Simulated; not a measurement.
# ScRh3, PBE with spin-orbit coupling: a self-consistent calculation at fixed positions

Program: an electronic-structure code (development build), plane waves with its own PAW datasets. The cell is strained, with displaced atoms. It was generated, and needn't be a real material.

## Input

Lengths are in Å, energies in eV and positions fractional. Keys for the starting density, mixing and convergence are left out.

```yaml
crystal:
  lattice:
    - [3.875904, -0.105519, 0.058419]
    - [-0.105519, 3.965507, 0.002691]
    - [0.058419, 0.002691, 3.925389]
  atoms:
    - { symbol: Sc, position: [0.985809, 0.016768, 0.057776] }
    - { symbol: Rh, position: [0.995972, 0.482662, 0.530758] }
    - { symbol: Rh, position: [0.510452, 0.029188, 0.522511] }
    - { symbol: Rh, position: [0.496389, 0.525612, 0.999972] }
kpoints:
  mp_grid: { grid: [5, 5, 5], shift: [0.5, 0.0, 0.0] }
magnetization:
  noncollinear: true
  spin_orbit: true
scf:
  occupations: { method: methfessel_paxton, width: 0.1052 }
hamiltonian:
  pseudopotentials: { kind: paw_fr }
  xc: pbe
basis:
  ecutwfc: 420
```

## Result

- Free energy: -21351.9958 eV per cell, -5337.9989 eV per atom (its zero depends on the PAW datasets)
- Energy extrapolated to zero smearing: -21351.9959 eV per cell
- Valence electrons: 62
- k-points at the start of the run: 63
- Spin: spinor wavefunctions, with every site's spin moment under 0.01 μB

Electrons near each atom are the smooth valence density's integral over a sphere (radii in Å: Sc 1.40, Rh 1.40). The spheres may overlap, only waves up to 11 Å⁻¹ are summed, and the values aren't ionic charges.

| Atom | Electrons |
|---|---|
| Sc 1 | 9.93 |
| Rh 2 | 16.39 |
| Rh 3 | 16.39 |
| Rh 4 | 16.35 |

Long-wave Fourier components of the smooth valence density, as the integral over the cell of the density times exp(-iG·r), in electrons:

| h k l | d, Å | Re | Im |
|---|---|---|---|
| 0 1 0 | 3.961 | -5.14 | -2.51 |
| 0 0 1 | 3.924 | -5.25 | 1.50 |
| 1 0 0 | 3.870 | -5.08 | 1.56 |
| 1 -1 0 | 2.846 | -4.35 | 2.72 |
| 1 0 1 | 2.798 | -4.40 | -2.24 |
| 0 1 1 | 2.791 | -4.14 | 1.28 |
| 0 1 -1 | 2.784 | -4.60 | 6.55 |
| 1 0 -1 | 2.715 | -4.37 | 0.94 |
| 1 1 0 | 2.697 | -3.68 | -0.34 |
| 1 -1 1 | 2.326 | 29.0 | -1.76 |
| 1 -1 -1 | 2.282 | 27.6 | 6.91 |
| 1 1 1 | 2.246 | 27.2 | -6.26 |
| 1 1 -1 | 2.199 | 26.7 | 2.13 |
| 0 2 0 | 1.981 | 22.6 | -3.86 |

This state isn't known to be the ground state.
